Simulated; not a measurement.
# Ge2Br2Zn2, PBE: a self-consistent calculation at fixed positions

Program: an electronic-structure code (development build), plane waves with its own PAW datasets. The cell is a known structure type with other elements put in, at an estimated volume. It was generated, and needn't be a real material.

## Input

Lengths are in Å, energies in eV and positions fractional. Keys for the starting density, mixing and convergence are left out.

```yaml
crystal:
  lattice:
    - [4.308739, 0.0, 0.0]
    - [-2.15437, 3.731482, 0.0]
    - [0.0, 0.0, 9.333829]
  atoms:
    - { symbol: Ge, position: [0.3333, 0.6667, 0.25] }
    - { symbol: Ge, position: [0.6666, 0.3333, 0.75] }
    - { symbol: Br, position: [0.0, 0.0, 0.0] }
    - { symbol: Br, position: [0.0, 0.0, 0.5] }
    - { symbol: Zn, position: [0.3333, 0.6667, 0.75] }
    - { symbol: Zn, position: [0.6666, 0.3333, 0.25] }
kpoints:
  mp_grid: { grid: [5, 5, 2], shift: [0.0, 0.0, 0.0] }
magnetization:
  spin_polarized: false
scf:
  occupations: { method: fermi_dirac }
  lower_state_search: "off"
hamiltonian:
  pseudopotentials: { kind: paw }
  xc: pbe
basis:
  ecutwfc: 420
```

## Result

- Free energy: -20793.7676 eV per cell, -3465.6279 eV per atom (its zero depends on the PAW datasets)
- Energy extrapolated to zero smearing: -20793.7293 eV per cell
- Valence electrons: 66
- k-points at the start of the run: 18
- Spin: not polarised

Electrons near each atom are the smooth valence density's integral over a sphere (radii in Å: Ge 1.40, Br 1.40, Zn 1.40). The spheres may overlap, only waves up to 11 Å⁻¹ are summed, and the values aren't ionic charges.

| Atom | Electrons |
|---|---|
| Ge 1 | 12.63 |
| Ge 2 | 12.63 |
| Br 3 | 5.88 |
| Br 4 | 5.88 |
| Zn 5 | 11.20 |
| Zn 6 | 11.20 |

Long-wave Fourier components of the smooth valence density, as its integral over the cell times exp(-iG·r), in electrons:

| h k l | d, Å | Re | Im |
|---|---|---|---|
| 0 0 2 | 4.667 | -33.9 | 0.00 |
| 0 1 0 | 3.732 | -12.0 | 0.00 |
| 1 -1 0 | 3.732 | -12.0 | -0.01 |
| 1 0 0 | 3.732 | -12.0 | -0.01 |
| 0 1 1 | 3.465 | 2.19 | 0.00 |
| 0 1 -1 | 3.465 | -2.19 | 0.00 |
| 1 -1 1 | 3.465 | 2.19 | 0.00 |
| 1 -1 -1 | 3.465 | -2.19 | 0.00 |
| 1 0 1 | 3.465 | -2.19 | 0.00 |
| 1 0 -1 | 3.465 | 2.19 | 0.00 |
| 0 1 2 | 2.914 | 23.1 | 0.00 |
| 0 1 -2 | 2.914 | 23.1 | 0.00 |
| 1 -1 2 | 2.914 | 23.1 | 0.01 |
| 1 -1 -2 | 2.914 | 23.1 | 0.01 |

This state isn't known to be the ground state.
